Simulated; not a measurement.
# Se4Au4Ca4, a composed functional: a self-consistent calculation at fixed positions

Program: an electronic-structure code (development build), plane waves with its own PAW datasets. The cell is a known structure type with other elements put in, at an estimated volume. It was generated, and needn't be a real material.

## Input

Lengths are in Å, energies in eV and positions fractional. Keys for the starting density, mixing and convergence are left out.

```yaml
crystal:
  lattice:
    - [7.522925, 0.0, 0.0]
    - [0.0, 4.692272, 0.0]
    - [0.0, 0.0, 7.988846]
  atoms:
    - { symbol: Se, position: [0.1807, 0.25, 0.0792] }
    - { symbol: Se, position: [0.3193, 0.75, 0.5792] }
    - { symbol: Se, position: [0.6807, 0.25, 0.4208] }
    - { symbol: Se, position: [0.8193, 0.75, 0.9208] }
    - { symbol: Au, position: [0.2947, 0.25, 0.4063] }
    - { symbol: Au, position: [0.2053, 0.75, 0.9063] }
    - { symbol: Au, position: [0.7947, 0.25, 0.0937] }
    - { symbol: Au, position: [0.7053, 0.75, 0.5937] }
    - { symbol: Ca, position: [0.0062, 0.25, 0.6994] }
    - { symbol: Ca, position: [0.4938, 0.75, 0.1994] }
    - { symbol: Ca, position: [0.5062, 0.25, 0.8006] }
    - { symbol: Ca, position: [0.9938, 0.75, 0.3006] }
kpoints:
  mp_grid: { grid: [3, 4, 3], shift: [0.5, 0.5, 0.0] }
magnetization:
  spin_polarized: false
scf:
  occupations: { method: gaussian, width: 0.0179 }
  lower_state_search: "off"
hamiltonian:
  pseudopotentials: { kind: paw }
  xc: { exchange: { rpbe: 0.87, b88: 0.13 }, correlation: pbe }
basis:
  ecutwfc: 420
```

## Result

- Free energy: -81864.7234 eV per cell, -6822.0603 eV per atom (its zero depends on the PAW datasets)
- Energy extrapolated to zero smearing: -81864.7222 eV per cell
- Valence electrons: 180
- k-points at the start of the run: 8
- Spin: not polarised

Electrons near each atom are the smooth valence density's integral over a sphere (radii in Å: Se 1.40, Au 1.40, Ca 1.40). The spheres may overlap, only waves up to 11 Å⁻¹ are summed, and the values aren't ionic charges.

| Atom | Electrons |
|---|---|
| Se 1 | 14.99 |
| Se 2 | 14.99 |
| Se 3 | 14.99 |
| Se 4 | 14.99 |
| Au 5 | 17.87 |
| Au 6 | 17.87 |
| Au 7 | 17.87 |
| Au 8 | 17.87 |
| Ca 9 | 8.35 |
| Ca 10 | 8.35 |
| Ca 11 | 8.35 |
| Ca 12 | 8.35 |

Long-wave Fourier components of the smooth valence density, as its integral over the cell times exp(-iG·r), in electrons:

| h k l | d, Å | Re | Im |
|---|---|---|---|
| 1 0 1 | 5.477 | 25.9 | 0.00 |
| 1 0 -1 | 5.477 | 25.9 | 0.00 |
| 0 1 1 | 4.046 | -30.4 | 0.00 |
| 0 1 -1 | 4.046 | 30.4 | 0.00 |
| 0 0 2 | 3.994 | 27.6 | 0.00 |
| 2 0 0 | 3.761 | -52.7 | 0.00 |
| 1 1 1 | 3.563 | 4.85 | 0.00 |
| 1 1 -1 | 3.563 | 4.85 | 0.00 |
| 1 -1 1 | 3.563 | -4.85 | 0.00 |
| 1 -1 -1 | 3.563 | -4.85 | 0.00 |
| 1 0 2 | 3.528 | 10.3 | 0.00 |
| 1 0 -2 | 3.528 | -10.3 | 0.00 |
| 2 0 1 | 3.403 | -0.04 | 0.00 |
| 2 0 -1 | 3.403 | 0.04 | 0.00 |

This state isn't known to be the ground state.
